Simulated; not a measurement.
# KGdS2, r2SCAN: a self-consistent calculation at fixed positions

Program: an electronic-structure code (development build), plane waves with its own PAW datasets. The cell is a known structure type with other elements put in, at an estimated volume. It was generated, and needn't be a real material.

## Input

Lengths are in Å, energies in eV and positions fractional. Keys for the starting density, mixing and convergence are left out.

```yaml
crystal:
  lattice:
    - [2.019186, 3.497329, 0.0]
    - [-2.019186, 3.497329, 0.0]
    - [-2.019186, 1.165773, 7.860096]
  atoms:
    - { symbol: K, position: [0.0, 0.0, 0.0] }
    - { symbol: Gd, position: [0.5, 0.0, 0.5] }
    - { symbol: S, position: [0.2336, 0.5328, 0.7008] }
    - { symbol: S, position: [0.7664, 0.4672, 0.2992] }
kpoints:
  mp_grid: { grid: [5, 5, 3], shift: [0.0, 0.5, 0.5] }
magnetization:
  spin_polarized: false
scf:
  occupations: { method: fermi_dirac, width: 0.1146 }
  lower_state_search: standard
hamiltonian:
  pseudopotentials: { kind: paw }
  xc: r2scan
basis:
  ecutwfc: 500
```

## Result

- Free energy: -12700.2969 eV per cell, -3175.0742 eV per atom (its zero depends on the PAW datasets)
- Energy extrapolated to zero smearing: -12700.1910 eV per cell
- Valence electrons: 39
- k-points at the start of the run: 24
- Spin: not polarised

Electrons near each atom are the smooth valence density's integral over a sphere (radii in Å: K 1.40, Gd 1.40, S 1.32). The spheres may overlap, only waves up to 11 Å⁻¹ are summed, and the values aren't ionic charges.

| Atom | Electrons |
|---|---|
| K 1 | 7.82 |
| Gd 2 | 15.71 |
| S 3 | 5.35 |
| S 4 | 5.35 |

Long-wave Fourier components of the smooth valence density, as its integral over the cell times exp(-iG·r), in electrons:

| h k l | d, Å | Re | Im |
|---|---|---|---|
| 0 0 1 | 7.860 | -11.6 | 0.00 |
| 0 0 2 | 3.930 | 12.4 | 0.00 |
| 0 1 1 | 3.459 | -5.26 | 0.00 |
| 1 0 0 | 3.459 | -5.26 | 0.00 |
| 1 1 0 | 3.459 | -5.26 | 0.00 |
| 0 1 0 | 3.353 | 10.7 | 0.00 |
| 1 1 1 | 3.353 | 10.7 | 0.00 |
| 1 0 -1 | 3.353 | 10.7 | 0.00 |
| 0 1 2 | 3.008 | 20.5 | 0.00 |
| 1 0 1 | 3.008 | 20.5 | 0.00 |
| 1 1 -1 | 3.008 | 20.5 | 0.00 |
| 0 1 -1 | 2.809 | -2.81 | 0.00 |
| 1 0 -2 | 2.809 | -2.81 | 0.00 |
| 1 1 2 | 2.809 | -2.81 | 0.00 |

This state isn't known to be the ground state.
